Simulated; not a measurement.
# Sb4Hf, RPBE +U with spin-orbit coupling: a self-consistent calculation at fixed positions

Program: an electronic-structure code (development build), plane waves with its own PAW datasets. The cell is a crystal's, with a point defect. It was generated, and needn't be a real material.

## Input

Lengths are in Å, energies in eV and positions fractional. Keys for the starting density, mixing and convergence are left out.

```yaml
crystal:
  lattice:
    - [-3.47675, 3.391578, 3.01669]
    - [3.351753, -3.479195, 2.973228]
    - [3.526792, 3.529237, -3.118565]
  atoms:
    - { symbol: Sb, position: [0.616792, 0.112163, 0.754442] }
    - { symbol: Sb, position: [0.139594, 0.297557, 0.470804] }
    - { symbol: Sb, position: [0.346515, 0.861988, 0.184051] }
    - { symbol: Sb, position: [0.85007, 0.66302, 0.506932] }
    - { symbol: Hf, position: [0.277503, 0.282836, 0.001192] }
kpoints:
  mp_grid: { grid: [4, 4, 4], shift: [0.0, 0.5, 0.0] }
magnetization:
  noncollinear: true
  spin_orbit: true
scf:
  occupations: { method: fermi_dirac }
hamiltonian:
  pseudopotentials: { kind: paw_fr }
  xc: rpbe
  hubbard:
    projectors: all-electron-ortho-atomic
    sites: [{ species: Hf, l: d, u_eff: 4.75 }]
basis:
  ecutwfc: 420
```

## Result

- Free energy: -41730.0806 eV per cell, -8346.0161 eV per atom (its zero depends on the PAW datasets)
- Energy extrapolated to zero smearing: -41730.0345 eV per cell
- Valence electrons: 86
- k-points at the start of the run: 32
- Spin: spinor wavefunctions, with every site's spin moment under 0.01 μB

Electrons near each atom are the smooth valence density's integral over a sphere (radii in Å: Sb 1.40, Hf 1.40). The spheres may overlap, only waves up to 11 Å⁻¹ are summed, and the values aren't ionic charges.

| Atom | Electrons |
|---|---|
| Sb 1 | 13.06 |
| Sb 2 | 13.02 |
| Sb 3 | 13.11 |
| Sb 4 | 13.06 |
| Hf 5 | 23.76 |

Eigenvalues of the Hubbard occupation matrices (spin and orbital together):

- Hf 5 5d: 0.10 0.10 0.27 0.27 0.31 0.31 0.36 0.36 0.39 0.39

Long-wave Fourier components of the smooth valence density, as its integral over the cell times exp(-iG·r), in electrons:

| h k l | d, Å | Re | Im |
|---|---|---|---|
| 0 0 1 | 4.910 | 3.24 | -0.81 |
| 1 -1 0 | 4.843 | 9.00 | -1.10 |
| 1 0 -1 | 4.609 | -2.00 | -21.7 |
| 0 1 -1 | 4.592 | -4.70 | -18.9 |
| 1 0 0 | 4.463 | -4.61 | -22.1 |
| 0 1 0 | 4.423 | 2.48 | -20.4 |
| 1 -1 1 | 3.459 | 6.14 | -0.61 |
| 1 -1 -1 | 3.437 | 4.63 | 3.01 |
| 1 1 -1 | 2.992 | 18.8 | 7.86 |
| 0 1 -2 | 2.809 | -28.3 | -11.2 |
| 1 0 -2 | 2.807 | 19.2 | -21.1 |
| 2 -1 -1 | 2.753 | -28.9 | -13.5 |
| 1 -2 1 | 2.742 | 20.3 | 14.5 |
| 2 -1 0 | 2.726 | 23.6 | -15.4 |

This state isn't known to be the ground state.
